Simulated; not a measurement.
# Tl3BrO, r2SCAN: a self-consistent calculation at fixed positions

Program: an electronic-structure code (development build), plane waves with its own PAW datasets. The cell is a known structure type with other elements put in, at an estimated volume. It was generated, and needn't be a real material.

## Input

Lengths are in Å, energies in eV and positions fractional. Keys for the starting density, mixing and convergence are left out.

```yaml
crystal:
  lattice:
    - [4.864265, 0.0, 0.0]
    - [0.0, 4.864265, 0.0]
    - [0.0, 0.0, 4.864265]
  atoms:
    - { symbol: Tl, position: [0.5, 0.0, 0.0] }
    - { symbol: Tl, position: [0.0, 0.5, 0.0] }
    - { symbol: Tl, position: [0.0, 0.0, 0.5] }
    - { symbol: Br, position: [0.5, 0.5, 0.5] }
    - { symbol: O, position: [0.0, 0.0, 0.0] }
kpoints:
  mp_grid: { grid: [4, 4, 4], shift: [0.5, 0.5, 0.5] }
magnetization:
  spin_polarized: false
scf:
  occupations: { method: gaussian, width: 0.2548 }
  lower_state_search: "off"
hamiltonian:
  pseudopotentials: { kind: paw }
  xc: r2scan
basis:
  ecutwfc: 500
```

## Result

- Free energy: -37736.3237 eV per cell, -7547.2647 eV per atom (its zero depends on the PAW datasets)
- Energy extrapolated to zero smearing: -37736.2744 eV per cell
- Valence electrons: 52
- k-points at the start of the run: 4
- Spin: not polarised

Electrons near each atom are the smooth valence density's integral over a sphere (radii in Å: Tl 1.40, Br 1.40, O 0.95). The spheres may overlap, only waves up to 11 Å⁻¹ are summed, and the values aren't ionic charges.

| Atom | Electrons |
|---|---|
| Tl 1 | 11.26 |
| Tl 2 | 11.26 |
| Tl 3 | 11.26 |
| Br 4 | 6.06 |
| O 5 | 5.65 |

Long-wave Fourier components of the smooth valence density, as its integral over the cell times exp(-iG·r), in electrons:

| h k l | d, Å | Re | Im |
|---|---|---|---|
| 0 0 1 | 4.864 | 10.4 | 0.00 |
| 0 1 0 | 4.864 | 10.4 | 0.00 |
| 1 0 0 | 4.864 | 10.4 | 0.00 |
| 0 1 1 | 3.440 | 0.65 | 0.00 |
| 0 1 -1 | 3.440 | 0.65 | 0.00 |
| 1 0 1 | 3.440 | 0.65 | 0.00 |
| 1 0 -1 | 3.440 | 0.65 | 0.00 |
| 1 1 0 | 3.440 | 0.65 | 0.00 |
| 1 -1 0 | 3.440 | 0.65 | 0.00 |
| 1 1 1 | 2.808 | -17.5 | 0.00 |
| 1 1 -1 | 2.808 | -17.5 | 0.00 |
| 1 -1 1 | 2.808 | -17.5 | 0.00 |
| 1 -1 -1 | 2.808 | -17.5 | 0.00 |
| 0 0 2 | 2.432 | 21.6 | 0.00 |

This state isn't known to be the ground state.
